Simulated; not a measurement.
# NbNi3, PBE with spin-orbit coupling: a self-consistent calculation at fixed positions

Program: an electronic-structure code (development build), plane waves with its own PAW datasets. The cell is strained, with displaced atoms. It was generated, and needn't be a real material.

## Input

Lengths are in Å, energies in eV and positions fractional. Keys for the starting density, mixing and convergence are left out.

```yaml
crystal:
  lattice:
    - [-0.00917, 3.71315, -0.023143]
    - [3.613308, -0.00917, 0.027466]
    - [1.773958, 1.875676, -3.618216]
  atoms:
    - { symbol: Nb, position: [0.99727, 0.002411, 0.954976], spin: 1, spin_axis: [0.39911, 0.42199, -0.81403] }
    - { symbol: Ni, position: [0.47517, 0.465851, 0.006752], spin: 2, spin_axis: [0.39911, 0.42199, -0.81403] }
    - { symbol: Ni, position: [0.699899, 0.197375, 0.570869], spin: 2, spin_axis: [0.39911, 0.42199, -0.81403] }
    - { symbol: Ni, position: [0.186653, 0.728045, 0.525539], spin: 2, spin_axis: [0.39911, 0.42199, -0.81403] }
kpoints:
  mp_grid: { grid: [6, 6, 5], shift: [0.0, 0.0, 0.0] }
magnetization:
  noncollinear: true
  spin_orbit: true
scf:
  occupations: { method: fermi_dirac }
hamiltonian:
  pseudopotentials: { kind: paw_fr }
  xc: pbe
basis:
  ecutwfc: 420
```

## Result

- Free energy: -22073.7583 eV per cell, -5518.4396 eV per atom (its zero depends on the PAW datasets)
- Energy extrapolated to zero smearing: -22073.7237 eV per cell
- Valence electrons: 67
- k-points at the start of the run: 180
- Spin: spinor wavefunctions, with every site's spin moment under 0.01 μB

Electrons near each atom are the smooth valence density's integral over a sphere (radii in Å: Nb 1.40, Ni 1.38). The spheres may overlap, only waves up to 11 Å⁻¹ are summed, and the values aren't ionic charges.

| Atom | Electrons |
|---|---|
| Nb 1 | 11.75 |
| Ni 2 | 18.05 |
| Ni 3 | 18.21 |
| Ni 4 | 18.13 |

Long-wave Fourier components of the smooth valence density, as the integral over the cell of the density times exp(-iG·r), in electrons:

| h k l | d, Å | Re | Im |
|---|---|---|---|
| 0 0 1 | 3.620 | -5.30 | 10.4 |
| 1 0 1 | 3.321 | -12.2 | 0.35 |
| 1 0 0 | 3.287 | -5.48 | -1.68 |
| 0 1 0 | 3.253 | -3.78 | -2.51 |
| 0 1 1 | 3.213 | -5.54 | -0.56 |
| 1 -1 0 | 2.596 | -6.54 | -3.60 |
| 1 1 1 | 2.583 | -6.71 | -1.47 |
| 1 -1 1 | 2.130 | 35.6 | -3.64 |
| 1 1 0 | 2.105 | 32.2 | 16.1 |
| 1 1 2 | 2.100 | 34.9 | 4.88 |
| 1 -1 -1 | 2.090 | 34.4 | 7.77 |
| 1 0 2 | 2.035 | -0.81 | -0.33 |
| 0 1 -1 | 2.021 | -10.8 | -6.38 |
| 1 0 -1 | 2.012 | -5.00 | -1.76 |

This state isn't known to be the ground state.
